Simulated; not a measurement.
# Au2Br6Cs2, PBEsol: a self-consistent calculation at fixed positions

Program: an electronic-structure code (development build), plane waves with its own PAW datasets. The cell is strained, with displaced atoms. It was generated, and needn't be a real material.

## Input

Lengths are in Å, energies in eV and positions fractional. Keys for the starting density, mixing and convergence are left out.

```yaml
crystal:
  lattice:
    - [0.010424, 7.904292, -0.07901]
    - [8.163463, 0.010424, 0.005131]
    - [4.083205, 4.014931, -5.775447]
  atoms:
    - { symbol: Au, position: [0.999459, 0.993252, 0.009743] }
    - { symbol: Au, position: [0.501176, 0.486105, 0.010554] }
    - { symbol: Br, position: [0.23165, 0.217267, 0.990116] }
    - { symbol: Br, position: [0.222386, 0.773278, 0.003657] }
    - { symbol: Br, position: [0.769881, 0.774348, 0.007434] }
    - { symbol: Br, position: [0.780772, 0.221995, 0.999589] }
    - { symbol: Br, position: [0.71283, 0.711638, 0.580929] }
    - { symbol: Br, position: [0.292235, 0.282696, 0.427828] }
    - { symbol: Cs, position: [0.750443, 0.246925, 0.506333] }
    - { symbol: Cs, position: [0.260364, 0.752799, 0.498852] }
kpoints:
  mp_grid: { grid: [3, 3, 3], shift: [0.5, 0.5, 0.5] }
magnetization:
  spin_polarized: false
scf:
  occupations: { method: fermi_dirac }
  lower_state_search: "off"
hamiltonian:
  pseudopotentials: { kind: paw }
  xc: pbesol
basis:
  ecutwfc: 420
```

## Result

- Free energy: -53613.2799 eV per cell, -5361.3280 eV per atom (its zero depends on the PAW datasets)
- Energy extrapolated to zero smearing: -53613.2782 eV per cell
- Valence electrons: 98
- k-points at the start of the run: 14
- Spin: not polarised

Electrons near each atom are the smooth valence density's integral over a sphere (radii in Å: Au 1.40, Br 1.40, Cs 1.40). The spheres may overlap, only waves up to 11 Å⁻¹ are summed, and the values aren't ionic charges.

| Atom | Electrons |
|---|---|
| Au 1 | 17.80 |
| Au 2 | 17.79 |
| Br 3 | 6.05 |
| Br 4 | 6.03 |
| Br 5 | 6.01 |
| Br 6 | 6.02 |
| Br 7 | 6.08 |
| Br 8 | 6.12 |
| Cs 9 | 6.66 |
| Cs 10 | 6.66 |

Long-wave Fourier components of the smooth valence density, as its integral over the cell times exp(-iG·r), in electrons:

| h k l | d, Å | Re | Im |
|---|---|---|---|
| 0 1 0 | 6.656 | 1.62 | -0.71 |
| 0 1 1 | 6.648 | 1.77 | -0.53 |
| 1 0 1 | 6.571 | 1.39 | 0.35 |
| 1 0 0 | 6.449 | 0.14 | 0.22 |
| 0 0 1 | 5.738 | 32.3 | -1.64 |
| 1 1 1 | 5.686 | 31.8 | -0.04 |
| 1 -1 0 | 5.671 | 31.6 | -2.20 |
| 0 2 1 | 4.082 | 30.6 | 1.19 |
| 1 1 2 | 4.066 | 31.0 | -2.49 |
| 1 -1 1 | 4.064 | 30.4 | -3.65 |
| 1 1 0 | 4.012 | 30.3 | 1.33 |
| 1 -1 -1 | 4.003 | 30.6 | -0.42 |
| 2 0 1 | 3.951 | 29.7 | -2.93 |
| 1 0 2 | 3.470 | 7.56 | -0.06 |

This state isn't known to be the ground state.
